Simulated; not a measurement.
# La2S4Rb2Se, a composed functional: a self-consistent calculation at fixed positions

Program: an electronic-structure code (development build), plane waves with its own PAW datasets. The cell is a crystal's, with a point defect. It was generated, and needn't be a real material.

## Input

Lengths are in Å, energies in eV and positions fractional. Keys for the starting density, mixing and convergence are left out.

```yaml
crystal:
  lattice:
    - [6.719782, 3.895935, -0.00141]
    - [-2.301271, 4.002186, 0.010066]
    - [-2.280808, 1.366556, 8.018924]
  atoms:
    - { symbol: La, position: [0.249221, 0.233042, 0.502695] }
    - { symbol: La, position: [0.76407, 0.758834, 0.503787] }
    - { symbol: S, position: [0.12179, 0.648754, 0.71086] }
    - { symbol: S, position: [0.597941, 0.137727, 0.706457] }
    - { symbol: S, position: [0.381966, 0.855718, 0.304117] }
    - { symbol: S, position: [0.884269, 0.367471, 0.291797] }
    - { symbol: Rb, position: [0.009623, 0.986427, 0.012849] }
    - { symbol: Rb, position: [0.503363, 0.494637, 0.999794] }
    - { symbol: Se, position: [0.198556, 0.349276, 0.157377] }
kpoints:
  mp_grid: { grid: [3, 4, 3], shift: [0.5, 0.5, 0.5] }
magnetization:
  spin_polarized: false
scf:
  occupations: { method: fermi_dirac }
  lower_state_search: "off"
hamiltonian:
  pseudopotentials: { kind: paw }
  xc: { exchange: r2scan, correlation: pbe }
basis:
  ecutwfc: 500
```

## Result

- Free energy: -28198.2057 eV per cell, -3133.1340 eV per atom (its zero depends on the PAW datasets)
- Energy extrapolated to zero smearing: -28198.1776 eV per cell
- Valence electrons: 80
- k-points at the start of the run: 18
- Spin: not polarised

Electrons near each atom are the smooth valence density's integral over a sphere (radii in Å: La 1.40, S 1.32, Rb 1.40, Se 1.40). The spheres may overlap, only waves up to 11 Å⁻¹ are summed, and the values aren't ionic charges.

| Atom | Electrons |
|---|---|
| La 1 | 8.10 |
| La 2 | 7.98 |
| S 3 | 5.29 |
| S 4 | 5.28 |
| S 5 | 5.25 |
| S 6 | 5.28 |
| Rb 7 | 7.58 |
| Rb 8 | 7.50 |
| Se 9 | 15.13 |

Long-wave Fourier components of the smooth valence density, as its integral over the cell times exp(-iG·r), in electrons:

| h k l | d, Å | Re | Im |
|---|---|---|---|
| 0 0 1 | 8.014 | -0.48 | -12.6 |
| 1 0 0 | 7.668 | 5.17 | -15.3 |
| 1 0 -1 | 6.044 | 13.1 | -2.37 |
| 1 0 1 | 5.144 | -8.31 | -11.9 |
| 0 1 1 | 4.441 | -14.8 | 0.80 |
| 0 1 0 | 4.431 | -6.79 | -10.2 |
| 0 0 2 | 4.007 | 4.40 | -12.5 |
| 1 1 0 | 3.919 | -11.8 | 4.23 |
| 1 -1 -1 | 3.912 | -3.06 | 12.0 |
| 2 0 0 | 3.834 | -7.98 | -7.46 |
| 1 0 -2 | 3.810 | 9.43 | 9.06 |
| 1 1 1 | 3.778 | 3.75 | 11.5 |
| 1 -1 0 | 3.759 | 14.1 | 7.78 |
| 2 0 -1 | 3.696 | 7.58 | -14.4 |

This state isn't known to be the ground state.
